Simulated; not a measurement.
# Sb2Ni2Sm, PBE +U: a self-consistent calculation at fixed positions

Program: an electronic-structure code (development build), plane waves with its own PAW datasets. The cell is strained, with displaced atoms. It was generated, and needn't be a real material.

## Input

Lengths are in Å, energies in eV and positions fractional. Keys for the starting density, mixing and convergence are left out.

```yaml
crystal:
  lattice:
    - [0.004575, 4.226035, -0.011352]
    - [4.28911, 0.004575, -0.040897]
    - [2.193911, 2.12837, -4.882412]
  atoms:
    - { symbol: Sb, position: [0.365045, 0.363898, 0.25454] }
    - { symbol: Sb, position: [0.617414, 0.621447, 0.747084] }
    - { symbol: Ni, position: [0.731087, 0.244144, 0.500053], spin: 2.0 }
    - { symbol: Ni, position: [0.258921, 0.747509, 0.490646], spin: 2.0 }
    - { symbol: Sm, position: [0.020184, 0.99972, 0.983741], spin: 5.0 }
kpoints:
  mp_grid: { grid: [5, 5, 4], shift: [0.5, 0.0, 0.5] }
magnetization:
  spin_polarized: true
scf:
  occupations: { method: fermi_dirac }
hamiltonian:
  pseudopotentials: { kind: paw }
  xc: pbe
  hubbard:
    projectors: all-electron-ortho-atomic
    sites:
      - { species: Ni, l: d, u_eff: 3.84 }
      - { species: Sm, l: f, u_eff: 3.79 }
basis:
  ecutwfc: 420
```

## Result

- Free energy: -32890.5174 eV per cell, -6578.1035 eV per atom (its zero depends on the PAW datasets)
- Energy extrapolated to zero smearing: -32890.4755 eV per cell
- Valence electrons: 82
- k-points at the start of the run: 50
- Spin: collinear
- Total spin moment of the cell: about 5.8 μB

Electrons near each atom are the smooth valence density's integral over a sphere (radii in Å: Sb 1.40, Ni 1.38, Sm 1.40). The spheres may overlap, only waves up to 11 Å⁻¹ are summed, and the values aren't ionic charges. The spin moments are the program's own, from other spheres that don't overlap.

| Atom | Electrons | Spin moment, μB |
|---|---|---|
| Sb 1 | 13.65 | -0.01 |
| Sb 2 | 13.65 | -0.01 |
| Ni 3 | 18.10 | -0.02 |
| Ni 4 | 18.10 | -0.02 |
| Sm 5 | 13.89 | 5.68 |

Long-wave Fourier components of the smooth valence density, as its integral over the cell times exp(-iG·r), in electrons:

| h k l | d, Å | Re | Im |
|---|---|---|---|
| 0 0 1 | 4.856 | -20.5 | 0.32 |
| 0 1 1 | 3.951 | -3.75 | 0.55 |
| 0 1 0 | 3.895 | -3.56 | -0.65 |
| 1 0 1 | 3.883 | -2.23 | -0.91 |
| 1 0 0 | 3.867 | -6.86 | -2.28 |
| 1 1 1 | 3.013 | -0.84 | -0.88 |
| 1 -1 0 | 3.007 | -0.94 | -1.11 |
| 0 1 2 | 2.608 | 17.5 | 1.85 |
| 1 1 2 | 2.580 | 32.3 | 3.50 |
| 1 0 2 | 2.576 | 18.1 | 1.02 |
| 1 -1 -1 | 2.568 | 32.2 | -2.30 |
| 1 0 -1 | 2.563 | 21.4 | -1.00 |
| 0 1 -1 | 2.560 | 17.7 | -0.16 |
| 1 -1 1 | 2.546 | 31.8 | 0.67 |

This state isn't known to be the ground state. An open f shell has many self-consistent states, and a run often ends in a higher one.
